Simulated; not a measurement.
# B2S6Li2Cd2, PBE: a self-consistent calculation at fixed positions

Program: an electronic-structure code (development build), plane waves with its own PAW datasets. The cell is a known structure type with other elements put in, then strained and with its atoms displaced. It was generated, and needn't be a real material.

## Input

Lengths are in Å, energies in eV and positions fractional. Keys for the starting density, mixing and convergence are left out.

```yaml
crystal:
  lattice:
    - [2.309629, 4.854688, 2.884151]
    - [7.161999, -0.027442, 0.000931]
    - [-0.040049, 0.334989, -6.041786]
  atoms:
    - { symbol: B, position: [0.221608, 0.728362, 0.946348] }
    - { symbol: B, position: [0.791425, 0.279106, 0.06914] }
    - { symbol: S, position: [0.361849, 0.834055, 0.860243] }
    - { symbol: S, position: [0.628072, 0.18964, 0.137133] }
    - { symbol: S, position: [0.278827, 0.700631, 0.232821] }
    - { symbol: S, position: [0.718453, 0.295988, 0.774876] }
    - { symbol: Li, position: [0.440999, 0.324843, 0.373224] }
    - { symbol: Li, position: [0.555309, 0.674053, 0.626223] }
    - { symbol: Cd, position: [0.159965, 0.236777, 0.739858] }
    - { symbol: Cd, position: [0.857957, 0.766562, 0.259271] }
    - { symbol: S, position: [0.039829, 0.322066, 0.28334] }
    - { symbol: S, position: [0.965414, 0.68247, 0.711491] }
kpoints:
  mp_grid: { grid: [4, 3, 4], shift: [0.5, 0.0, 0.0] }
magnetization:
  spin_polarized: false
scf:
  occupations: { method: fermi_dirac }
  lower_state_search: "off"
hamiltonian:
  pseudopotentials: { kind: paw }
  xc: pbe
basis:
  ecutwfc: 420
```

## Result

- Free energy: -22646.1815 eV per cell, -1887.1818 eV per atom (its zero depends on the PAW datasets)
- Energy extrapolated to zero smearing: -22646.1814 eV per cell
- Valence electrons: 88
- k-points at the start of the run: 24
- Spin: not polarised

Electrons near each atom are the smooth valence density's integral over a sphere (radii in Å: B 1.15, S 1.32, Li 1.40, Cd 1.40). The spheres may overlap, only waves up to 11 Å⁻¹ are summed, and the values aren't ionic charges.

| Atom | Electrons |
|---|---|
| B 1 | 4.25 |
| B 2 | 4.41 |
| S 3 | 5.86 |
| S 4 | 5.89 |
| S 5 | 5.83 |
| S 6 | 5.77 |
| Li 7 | 3.27 |
| Li 8 | 3.18 |
| Cd 9 | 18.64 |
| Cd 10 | 18.66 |
| S 11 | 5.73 |
| S 12 | 5.62 |

Long-wave Fourier components of the smooth valence density, as its integral over the cell times exp(-iG·r), in electrons:

| h k l | d, Å | Re | Im |
|---|---|---|---|
| 0 1 0 | 6.523 | -2.66 | -0.36 |
| 0 0 1 | 5.368 | 3.91 | -0.21 |
| 1 1 0 | 5.129 | -14.2 | 1.67 |
| 1 0 0 | 5.016 | 17.3 | -1.52 |
| 1 0 -1 | 4.990 | -25.4 | 1.78 |
| 0 1 1 | 4.581 | 26.6 | -0.02 |
| 1 1 -1 | 4.518 | -15.6 | 1.12 |
| 0 1 -1 | 3.813 | -18.8 | -0.62 |
| 1 -1 -1 | 3.573 | -2.93 | -1.02 |
| 1 2 0 | 3.465 | -18.3 | 1.11 |
| 1 -1 0 | 3.362 | 11.6 | -1.67 |
| 0 2 0 | 3.262 | -45.6 | 1.30 |
| 1 1 1 | 3.220 | 27.6 | -1.63 |
| 1 2 -1 | 3.089 | 12.6 | -2.06 |

This state isn't known to be the ground state.
